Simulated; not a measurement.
# Zn2F4, HSE06: a self-consistent calculation at fixed positions

Program: an electronic-structure code (development build), plane waves with its own PAW datasets. The cell matches entry 9007539 of the Crystallography Open Database, at 1.009 times its volume per atom.

## Input

Lengths are in Å, energies in eV and positions fractional. Keys for the starting density, mixing and convergence are left out.

```yaml
crystal:
  lattice:
    - [4.718635, 0.0, 0.0]
    - [0.0, 4.718635, 0.0]
    - [0.0, 0.0, 3.143015]
  atoms:
    - { symbol: Zn, position: [0.0, 0.0, 0.0] }
    - { symbol: Zn, position: [0.5, 0.5, 0.5] }
    - { symbol: F, position: [0.3024, 0.3024, 0.0] }
    - { symbol: F, position: [0.1976, 0.8024, 0.5] }
    - { symbol: F, position: [0.6976, 0.6976, 0.0] }
    - { symbol: F, position: [0.8024, 0.1976, 0.5] }
kpoints:
  mp_grid: { grid: [2, 2, 3], shift: [0, 0, 0] }
magnetization:
  spin_polarized: false
scf:
  occupations: { method: fermi_dirac }
hamiltonian:
  pseudopotentials: { kind: paw }
  xc: hse06
basis:
  ecutwfc: 420
```

## Result

The hybrid ran on the mesh above. Its free energy and density were then corrected to a 4×4×6 mesh, by adding the change that a PBE run showed between the two meshes.

- Free energy: -9873.8875 eV per cell, -1645.6479 eV per atom (its zero depends on the PAW datasets)
- Valence electrons: 52
- k-points at the start of the run: 6
- Spin: not polarised

Electrons near each atom are the smooth valence density's integral over a sphere (radii in Å: Zn 1.40, F 0.96). The spheres may overlap, only waves up to 11 Å⁻¹ are summed, and the values aren't ionic charges.

| Atom | Electrons |
|---|---|
| Zn 1 | 11.53 |
| Zn 2 | 11.53 |
| F 3 | 6.78 |
| F 4 | 6.78 |
| F 5 | 6.78 |
| F 6 | 6.78 |

Long-wave Fourier components of the smooth valence density, as its integral over the cell times exp(-iG·r), in electrons:

| h k l | d, Å | Re | Im |
|---|---|---|---|
| 1 1 0 | 3.337 | 20.0 | 0.00 |
| 1 -1 0 | 3.337 | 20.0 | 0.00 |
| 0 1 1 | 2.616 | 9.04 | 0.00 |
| 0 1 -1 | 2.616 | 9.04 | 0.00 |
| 1 0 1 | 2.616 | 9.04 | 0.00 |
| 1 0 -1 | 2.616 | 9.04 | 0.00 |
| 0 2 0 | 2.359 | -0.11 | 0.00 |
| 2 0 0 | 2.359 | -0.11 | 0.00 |
| 1 1 1 | 2.288 | -16.4 | 0.00 |
| 1 1 -1 | 2.288 | -16.4 | 0.00 |
| 1 -1 1 | 2.288 | 16.4 | 0.00 |
| 1 -1 -1 | 2.288 | 16.4 | 0.00 |
| 1 2 0 | 2.110 | 9.84 | 0.00 |
| 1 -2 0 | 2.110 | -9.84 | 0.00 |

This state isn't known to be the ground state.
